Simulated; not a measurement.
# WCd15S16, PBEsol +U: a self-consistent calculation at fixed positions

Program: an electronic-structure code (development build), plane waves with its own PAW datasets. The cell is a crystal's, with a point defect. It was generated, and needn't be a real material.

## Input

Lengths are in Å, energies in eV and positions fractional. Keys for the starting density, mixing and convergence are left out.

```yaml
crystal:
  lattice:
    - [-5.79436707, 5.79436707, 5.79436707]
    - [5.79436707, -5.79436707, 5.79436707]
    - [5.79436707, 5.79436707, -5.79436707]
  atoms:
    - { symbol: W, position: [0.0, 0.0, 0.0], spin: 2.0 }
    - { symbol: Cd, position: [0.0, 0.25, 0.75] }
    - { symbol: Cd, position: [0.0, 0.5, 0.5] }
    - { symbol: Cd, position: [0.0, 0.75, 0.25] }
    - { symbol: Cd, position: [0.25, 0.0, 0.75] }
    - { symbol: Cd, position: [0.25, 0.25, 0.5] }
    - { symbol: Cd, position: [0.25, 0.5, 0.25] }
    - { symbol: Cd, position: [0.25, 0.75, 0.0] }
    - { symbol: Cd, position: [0.5, 0.0, 0.5] }
    - { symbol: Cd, position: [0.5, 0.25, 0.25] }
    - { symbol: Cd, position: [0.5, 0.5, 0.0] }
    - { symbol: Cd, position: [0.5, 0.75, 0.75] }
    - { symbol: Cd, position: [0.75, 0.0, 0.25] }
    - { symbol: Cd, position: [0.75, 0.25, 0.0] }
    - { symbol: Cd, position: [0.75, 0.5, 0.75] }
    - { symbol: Cd, position: [0.75, 0.75, 0.5] }
    - { symbol: S, position: [0.25, 0.25, 0.25] }
    - { symbol: S, position: [0.25, 0.5, 0.0] }
    - { symbol: S, position: [0.25, 0.75, 0.75] }
    - { symbol: S, position: [0.25, 0.0, 0.5] }
    - { symbol: S, position: [0.5, 0.25, 0.0] }
    - { symbol: S, position: [0.5, 0.5, 0.75] }
    - { symbol: S, position: [0.5, 0.75, 0.5] }
    - { symbol: S, position: [0.5, 0.0, 0.25] }
    - { symbol: S, position: [0.75, 0.25, 0.75] }
    - { symbol: S, position: [0.75, 0.5, 0.5] }
    - { symbol: S, position: [0.75, 0.75, 0.25] }
    - { symbol: S, position: [0.75, 0.0, 0.0] }
    - { symbol: S, position: [0.0, 0.25, 0.5] }
    - { symbol: S, position: [0.0, 0.5, 0.25] }
    - { symbol: S, position: [0.0, 0.75, 0.0] }
    - { symbol: S, position: [0.0, 0.0, 0.75] }
kpoints:
  mp_grid: { grid: [3, 3, 3], shift: [0.5, 0.5, 0.5] }
magnetization:
  spin_polarized: true
scf:
  occupations: { method: fermi_dirac }
hamiltonian:
  pseudopotentials: { kind: paw }
  xc: pbesol
  hubbard:
    projectors: all-electron-ortho-atomic
    sites: [{ species: W, l: d, u_eff: 6.11 }]
basis:
  ecutwfc: 420
total_charge: 2
```

## Result

- Free energy: -147203.4738 eV per cell, -4600.1086 eV per atom (its zero depends on the PAW datasets)
- Energy extrapolated to zero smearing: -147203.4511 eV per cell
- Valence electrons: 408
- k-points at the start of the run: 4
- Spin: collinear

Electrons near each atom are the smooth valence density's integral over a sphere (radii in Å: W 1.40, Cd 1.40, S 1.32). The spheres may overlap, only waves up to 11 Å⁻¹ are summed, and the values aren't ionic charges. The spin moments are the program's own, from other spheres that don't overlap.

| Atom | Electrons | Spin moment, μB |
|---|---|---|
| W 1 | 11.96 | 1.88 |
| Cd 2 | 18.79 | 0.00 |
| Cd 3 | 18.79 | 0.00 |
| Cd 4 | 18.79 | 0.00 |
| Cd 5 | 18.79 | 0.00 |
| Cd 6 | 18.79 | 0.00 |
| Cd 7 | 18.79 | 0.00 |
| Cd 8 | 18.79 | 0.00 |
| Cd 9 | 18.79 | 0.00 |
| Cd 10 | 18.79 | 0.00 |
| Cd 11 | 18.79 | 0.00 |
| Cd 12 | 18.79 | 0.00 |
| Cd 13 | 18.79 | 0.00 |
| Cd 14 | 18.79 | 0.00 |
| Cd 15 | 18.79 | 0.00 |
| Cd 16 | 18.79 | 0.00 |
| S 17 | 5.36 | -0.12 |
| S 18 | 5.34 | -0.01 |
| S 19 | 5.34 | -0.01 |
| S 20 | 5.34 | -0.01 |
| S 21 | 5.34 | -0.01 |
| S 22 | 5.34 | -0.01 |
| S 23 | 5.34 | -0.01 |
| S 24 | 5.34 | -0.01 |
| S 25 | 5.34 | -0.01 |
| S 26 | 5.34 | -0.01 |
| S 27 | 5.34 | -0.01 |
| S 28 | 5.36 | -0.12 |
| S 29 | 5.34 | -0.01 |
| S 30 | 5.34 | -0.01 |
| S 31 | 5.36 | -0.12 |
| S 32 | 5.36 | -0.12 |

Eigenvalues of the Hubbard occupation matrices (spin up; spin down):

- W 1 5d: 0.52 0.52 0.52 0.99 0.99; 0.07 0.07 0.19 0.19 0.19

Long-wave Fourier components of the smooth valence density, as its integral over the cell times exp(-iG·r), in electrons:

| h k l | d, Å | Re | Im |
|---|---|---|---|
| 0 0 1 | 8.194 | -6.37 | 0.00 |
| 0 1 0 | 8.194 | -6.37 | 0.00 |
| 0 1 -1 | 8.194 | -6.37 | 0.00 |
| 1 0 0 | 8.194 | -6.37 | 0.00 |
| 1 0 -1 | 8.194 | -6.37 | 0.00 |
| 1 -1 0 | 8.194 | -6.37 | 0.00 |
| 1 1 -1 | 5.794 | -6.31 | 0.00 |
| 1 -1 1 | 5.794 | -6.31 | 0.00 |
| 1 -1 -1 | 5.794 | -6.31 | 0.00 |
| 0 1 1 | 4.731 | -6.40 | -0.18 |
| 0 1 -2 | 4.731 | -6.40 | -0.18 |
| 1 0 1 | 4.731 | -6.40 | -0.18 |
| 1 0 -2 | 4.731 | -6.40 | -0.18 |
| 1 -2 0 | 4.731 | -6.40 | -0.18 |

This state isn't known to be the ground state.
